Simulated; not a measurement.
# Cu2Al2O4, PBE +U: a self-consistent calculation at fixed positions

Program: an electronic-structure code (development build), plane waves with its own PAW datasets. The cell matches entry 1531583 of the Crystallography Open Database, at 0.989 times its volume per atom.

## Input

Lengths are in Å, energies in eV and positions fractional. Keys for the starting density, mixing and convergence are left out.

```yaml
crystal:
  lattice:
    - [2.8089, 0.0, 0.0]
    - [-1.40445, 2.432583, 0.0]
    - [0.0, 0.0, 11.232313]
  atoms:
    - { symbol: Cu, position: [0.3333, 0.6667, 0.25] }
    - { symbol: Cu, position: [0.6666, 0.3333, 0.75] }
    - { symbol: Al, position: [0.0, 0.0, 0.0] }
    - { symbol: Al, position: [0.0, 0.0, 0.5] }
    - { symbol: O, position: [0.3333, 0.6667, 0.0843] }
    - { symbol: O, position: [0.6666, 0.3333, 0.5843] }
    - { symbol: O, position: [0.3333, 0.6667, 0.4157] }
    - { symbol: O, position: [0.6667, 0.3334, 0.9157] }
kpoints:
  mp_grid: { grid: [7, 7, 2], shift: [0.0, 0.0, 0.0] }
magnetization:
  spin_polarized: false
scf:
  occupations: { method: cold, width: 0.2305 }
  lower_state_search: "off"
hamiltonian:
  pseudopotentials: { kind: paw }
  xc: pbe
  hubbard:
    projectors: all-electron-ortho-atomic
    sites: [{ species: Cu, l: d, u_eff: 2.72 }]
basis:
  ecutwfc: 420
```

## Result

- Free energy: -16600.6421 eV per cell, -2075.0803 eV per atom (its zero depends on the PAW datasets)
- Energy extrapolated to zero smearing: -16600.6421 eV per cell
- Valence electrons: 68
- k-points at the start of the run: 50
- Spin: not polarised

Electrons near each atom are the smooth valence density's integral over a sphere (radii in Å: Cu 1.40, Al 1.40, O 0.95). The spheres may overlap, only waves up to 11 Å⁻¹ are summed, and the values aren't ionic charges.

| Atom | Electrons |
|---|---|
| Cu 1 | 18.96 |
| Cu 2 | 18.96 |
| Al 3 | 4.34 |
| Al 4 | 4.34 |
| O 5 | 5.90 |
| O 6 | 5.89 |
| O 7 | 5.89 |
| O 8 | 5.90 |

Eigenvalues of the Hubbard occupation matrices (for one spin):

- Cu 1 3d: 0.88 0.99 0.99 1.00 1.00
- Cu 2 3d: 0.88 0.99 0.99 1.00 1.00

Long-wave Fourier components of the smooth valence density, as its integral over the cell times exp(-iG·r), in electrons:

| h k l | d, Å | Re | Im |
|---|---|---|---|
| 0 0 2 | 5.616 | -20.3 | 0.00 |
| 0 0 4 | 2.808 | 20.1 | 0.00 |
| 0 1 0 | 2.433 | -20.5 | 0.00 |
| 1 0 0 | 2.433 | -20.5 | -0.01 |
| 1 -1 0 | 2.433 | -20.5 | -0.01 |
| 0 1 1 | 2.377 | 28.8 | 0.00 |
| 0 1 -1 | 2.377 | -28.8 | 0.00 |
| 1 0 1 | 2.377 | -28.8 | -0.01 |
| 1 0 -1 | 2.377 | 28.8 | 0.01 |
| 1 -1 1 | 2.377 | 28.8 | 0.01 |
| 1 -1 -1 | 2.377 | -28.8 | -0.01 |
| 0 1 2 | 2.232 | 8.92 | 0.00 |
| 0 1 -2 | 2.232 | 8.92 | 0.00 |
| 1 0 2 | 2.232 | 8.92 | 0.01 |

This state isn't known to be the ground state.
